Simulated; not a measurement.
# In3, r2SCAN: a self-consistent calculation at fixed positions

Program: an electronic-structure code (development build), plane waves with its own PAW datasets. The cell is a crystal's, with a point defect. It was generated, and needn't be a real material.

## Input

Lengths are in Å, energies in eV and positions fractional. Keys for the starting density, mixing and convergence are left out.

```yaml
crystal:
  lattice:
    - [4.723618, 0.062895, 0.037473]
    - [0.062895, 4.50275, 0.005848]
    - [0.037473, 0.005848, 4.653126]
  atoms:
    - { symbol: In, position: [0.005161, 0.495967, 0.519326] }
    - { symbol: In, position: [0.506112, 0.001775, 0.491565] }
    - { symbol: In, position: [0.512064, 0.525705, 0.007154] }
kpoints:
  mp_grid: { grid: [4, 4, 4], shift: [0.0, 0.0, 0.5] }
magnetization:
  spin_polarized: false
scf:
  occupations: { method: fermi_dirac }
  lower_state_search: "off"
hamiltonian:
  pseudopotentials: { kind: paw }
  xc: r2scan
basis:
  ecutwfc: 500
```

## Result

- Free energy: -16835.0774 eV per cell, -5611.6925 eV per atom (its zero depends on the PAW datasets)
- Energy extrapolated to zero smearing: -16835.0462 eV per cell
- Valence electrons: 39
- k-points at the start of the run: 32
- Spin: not polarised

Electrons near each atom are the smooth valence density's integral over a sphere (radii in Å: In 1.40). The spheres may overlap, only waves up to 11 Å⁻¹ are summed, and the values aren't ionic charges.

| Atom | Electrons |
|---|---|
| In 1 | 11.32 |
| In 2 | 11.34 |
| In 3 | 11.32 |

Long-wave Fourier components of the smooth valence density, as its integral over the cell times exp(-iG·r), in electrons:

| h k l | d, Å | Re | Im |
|---|---|---|---|
| 1 0 0 | 4.722 | -10.0 | 0.82 |
| 0 0 1 | 4.653 | -9.95 | 0.23 |
| 0 1 0 | 4.502 | -9.73 | 1.23 |
| 1 0 1 | 3.341 | -8.03 | 2.37 |
| 1 1 0 | 3.303 | -8.36 | -1.47 |
| 1 0 -1 | 3.288 | -8.07 | -1.22 |
| 0 1 1 | 3.239 | -7.85 | 0.54 |
| 0 1 -1 | 3.232 | -7.99 | 2.62 |
| 1 -1 0 | 3.215 | -7.95 | 1.37 |
| 1 1 1 | 2.710 | 20.2 | -2.77 |
| 1 1 -1 | 2.677 | 20.1 | -1.22 |
| 1 -1 1 | 2.656 | 20.0 | -0.75 |
| 1 -1 -1 | 2.633 | 19.9 | 0.76 |
| 2 0 0 | 2.361 | 17.6 | -1.73 |

This state isn't known to be the ground state.
